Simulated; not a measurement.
# Ru2O4, PBE +U: a self-consistent calculation at fixed positions

Program: an electronic-structure code (development build), plane waves with its own PAW datasets. The cell is a known structure type with other elements put in, at an estimated volume. It was generated, and needn't be a real material.

## Input

Lengths are in Å, energies in eV and positions fractional. Keys for the starting density, mixing and convergence are left out.

```yaml
crystal:
  lattice:
    - [4.55422247, 0.0, 0.0]
    - [0.0, 4.55422247, 0.0]
    - [0.0, 0.0, 2.99372578]
  atoms:
    - { symbol: Ru, position: [0.0, 0.0, 0.0], spin: 4.0 }
    - { symbol: Ru, position: [0.5, 0.5, 0.5], spin: 4.0 }
    - { symbol: O, position: [0.304, 0.304, 0.0] }
    - { symbol: O, position: [0.696, 0.696, 0.0] }
    - { symbol: O, position: [0.804, 0.196, 0.5] }
    - { symbol: O, position: [0.196, 0.804, 0.5] }
kpoints:
  mp_grid: { grid: [4, 4, 6], shift: [0.5, 0.5, 0.5] }
magnetization:
  spin_polarized: true
scf:
  occupations: { method: fermi_dirac, width: 0.0868 }
hamiltonian:
  pseudopotentials: { kind: paw }
  xc: pbe
  hubbard:
    projectors: all-electron-ortho-atomic
    sites: [{ species: Ru, l: d, u_eff: 2.64 }]
basis:
  ecutwfc: 420
```

## Result

- Free energy: -14018.4652 eV per cell, -2336.4109 eV per atom (its zero depends on the PAW datasets)
- Energy extrapolated to zero smearing: -14018.4524 eV per cell
- Valence electrons: 56
- k-points at the start of the run: 48 (the crystal's symmetry wasn't imposed)
- Spin: collinear
- Total spin moment of the cell: about 0.0 μB

Electrons near each atom are the smooth valence density's integral over a sphere (radii in Å: Ru 1.40, O 0.95). The spheres may overlap, only waves up to 11 Å⁻¹ are summed, and the values aren't ionic charges. The spin moments are the program's own, from other spheres that don't overlap.

| Atom | Electrons | Spin moment, μB |
|---|---|---|
| Ru 1 | 15.92 | 0.90 |
| Ru 2 | 15.92 | -0.89 |
| O 3 | 5.78 | -0.02 |
| O 4 | 5.78 | -0.02 |
| O 5 | 5.78 | 0.02 |
| O 6 | 5.78 | 0.02 |

Long-wave Fourier components of the smooth valence density, as its integral over the cell times exp(-iG·r), in electrons:

| h k l | d, Å | Re | Im |
|---|---|---|---|
| 1 1 0 | 3.220 | 22.1 | 0.00 |
| 1 -1 0 | 3.220 | 22.1 | 0.00 |
| 0 1 1 | 2.502 | 10.6 | 0.00 |
| 0 1 -1 | 2.502 | 10.6 | 0.00 |
| 1 0 1 | 2.502 | 10.6 | 0.00 |
| 1 0 -1 | 2.502 | 10.6 | 0.00 |
| 0 2 0 | 2.277 | 3.18 | 0.00 |
| 2 0 0 | 2.277 | 3.18 | 0.00 |
| 1 1 1 | 2.193 | -11.9 | 0.00 |
| 1 1 -1 | 2.193 | -11.9 | 0.00 |
| 1 -1 1 | 2.193 | 11.9 | 0.00 |
| 1 -1 -1 | 2.193 | 11.9 | 0.00 |
| 1 2 0 | 2.037 | 7.47 | 0.00 |
| 1 -2 0 | 2.037 | -7.47 | 0.00 |

This state isn't known to be the ground state.
